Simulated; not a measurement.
# BaYb2NiO5, PBE: a self-consistent calculation at fixed positions

Program: an electronic-structure code (development build), plane waves with its own PAW datasets. The cell matches entry 1006060 of the Crystallography Open Database, at 0.984 times its volume per atom.

## Input

Lengths are in Å, energies in eV and positions fractional. Keys for the starting density, mixing and convergence are left out.

```yaml
crystal:
  lattice:
    - [0.0, 5.67592, 0.0]
    - [3.724635, 0.0, 0.0]
    - [1.862317, 2.83796, -5.490246]
  atoms:
    - { symbol: Ba, position: [0.5, 0.5, 0.0] }
    - { symbol: Yb, position: [0.20323, 0.70323, 0.59354] }
    - { symbol: Yb, position: [0.79677, 0.29677, 0.40646] }
    - { symbol: Ni, position: [0.0, 0.0, 0.0] }
    - { symbol: O, position: [0.3897, 0.1504, 0.6992] }
    - { symbol: O, position: [0.9111, 0.1504, 0.6992] }
    - { symbol: O, position: [0.6103, 0.8496, 0.3008] }
    - { symbol: O, position: [0.0889, 0.8496, 0.3008] }
    - { symbol: O, position: [0.0, 0.5, 0.0] }
kpoints:
  mp_grid: { grid: [4, 5, 4], shift: [0.0, 0.5, 0.0] }
magnetization:
  spin_polarized: false
scf:
  occupations: { method: fermi_dirac }
  lower_state_search: "off"
hamiltonian:
  pseudopotentials: { kind: paw }
  xc: pbe
basis:
  ecutwfc: 420
```

## Result

- Free energy: -42225.3251 eV per cell, -4691.7028 eV per atom (its zero depends on the PAW datasets)
- Energy extrapolated to zero smearing: -42225.0746 eV per cell
- Valence electrons: 106
- k-points at the start of the run: 27
- Spin: not polarised

Electrons near each atom are the smooth valence density's integral over a sphere (radii in Å: Ba 1.40, Yb 1.40, Ni 1.38, O 0.95). The spheres may overlap, only waves up to 11 Å⁻¹ are summed, and the values aren't ionic charges.

| Atom | Electrons |
|---|---|
| Ba 1 | 7.39 |
| Yb 2 | 22.30 |
| Yb 3 | 22.30 |
| Ni 4 | 18.23 |
| O 5 | 5.67 |
| O 6 | 5.67 |
| O 7 | 5.67 |
| O 8 | 5.67 |
| O 9 | 5.80 |

Long-wave Fourier components of the smooth valence density, as its integral over the cell times exp(-iG·r), in electrons:

| h k l | d, Å | Re | Im |
|---|---|---|---|
| 0 0 1 | 5.490 | -13.0 | 0.00 |
| 1 0 0 | 5.042 | 27.7 | 0.00 |
| 1 0 1 | 5.042 | 27.7 | 0.00 |
| 0 1 0 | 3.527 | 6.31 | 0.00 |
| 0 1 1 | 3.527 | 6.31 | 0.00 |
| 1 1 1 | 3.114 | -19.6 | 0.00 |
| 1 -1 0 | 3.114 | -19.6 | 0.00 |
| 1 0 2 | 3.076 | -12.3 | 0.00 |
| 1 0 -1 | 3.076 | -12.3 | 0.00 |
| 2 0 1 | 2.838 | 34.9 | 0.00 |
| 0 0 2 | 2.745 | 18.3 | 0.00 |
| 1 1 0 | 2.709 | 36.7 | 0.00 |
| 1 -1 1 | 2.709 | 36.7 | 0.00 |
| 1 1 2 | 2.709 | 36.7 | 0.00 |

This state isn't known to be the ground state.
